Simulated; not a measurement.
# Cs4Zn2P4, a composed functional: a self-consistent calculation at fixed positions

Program: an electronic-structure code (development build), plane waves with its own PAW datasets. The cell is a known structure type with other elements put in, at an estimated volume. It was generated, and needn't be a real material.

## Input

Lengths are in Å, energies in eV and positions fractional. Keys for the starting density, mixing and convergence are left out.

```yaml
crystal:
  lattice:
    - [0.0, 0.0, 6.779516]
    - [7.173439, 0.0, 0.0]
    - [3.58672, 6.958958, -3.389758]
  atoms:
    - { symbol: Cs, position: [0.3597, 0.83148, 0.7194] }
    - { symbol: Cs, position: [0.6403, 0.16852, 0.2806] }
    - { symbol: Cs, position: [0.1403, 0.55088, 0.2806] }
    - { symbol: Cs, position: [0.8597, 0.44912, 0.7194] }
    - { symbol: Zn, position: [0.25, 0.0, 0.0] }
    - { symbol: Zn, position: [0.75, 0.0, 0.0] }
    - { symbol: P, position: [0.10649, 0.09359, 0.21298] }
    - { symbol: P, position: [0.89351, 0.90641, 0.78702] }
    - { symbol: P, position: [0.39351, 0.30657, 0.78702] }
    - { symbol: P, position: [0.60649, 0.69343, 0.21298] }
kpoints:
  mp_grid: { grid: [3, 3, 3], shift: [0.0, 0.0, 0.5] }
magnetization:
  spin_polarized: false
scf:
  occupations: { method: fermi_dirac }
  lower_state_search: "off"
hamiltonian:
  pseudopotentials: { kind: paw }
  xc: { exchange: rpw86, correlation: lda }
basis:
  ecutwfc: 420
```

## Result

- Free energy: -33057.7106 eV per cell, -3305.7711 eV per atom (its zero depends on the PAW datasets)
- Energy extrapolated to zero smearing: -33057.5051 eV per cell
- Valence electrons: 80
- k-points at the start of the run: 8
- Spin: not polarised

Electrons near each atom are the smooth valence density's integral over a sphere (radii in Å: Cs 1.40, Zn 1.40, P 1.39). The spheres may overlap, only waves up to 11 Å⁻¹ are summed, and the values aren't ionic charges.

| Atom | Electrons |
|---|---|
| Cs 1 | 6.70 |
| Cs 2 | 6.70 |
| Cs 3 | 6.70 |
| Cs 4 | 6.70 |
| Zn 5 | 11.11 |
| Zn 6 | 11.11 |
| P 7 | 4.25 |
| P 8 | 4.25 |
| P 9 | 4.25 |
| P 10 | 4.25 |

Long-wave Fourier components of the smooth valence density, as its integral over the cell times exp(-iG·r), in electrons:

| h k l | d, Å | Re | Im |
|---|---|---|---|
| 0 0 1 | 6.959 | 20.7 | 0.00 |
| 0 1 0 | 6.376 | 19.6 | 0.00 |
| 0 1 1 | 6.376 | 19.6 | 0.00 |
| 1 1 1 | 4.021 | 6.25 | 0.00 |
| 1 1 -1 | 4.021 | -6.25 | 0.00 |
| 1 -1 0 | 4.021 | -6.25 | 0.00 |
| 1 -1 -2 | 4.021 | 6.25 | 0.00 |
| 0 1 -1 | 3.896 | 23.3 | 0.00 |
| 0 1 2 | 3.896 | 23.3 | 0.00 |
| 0 2 1 | 3.587 | -1.93 | 0.00 |
| 0 0 2 | 3.479 | -5.00 | 0.00 |
| 2 0 -1 | 3.390 | 6.35 | 0.00 |
| 0 2 0 | 3.188 | 17.8 | 0.00 |
| 0 2 2 | 3.188 | 17.8 | 0.00 |

This state isn't known to be the ground state.
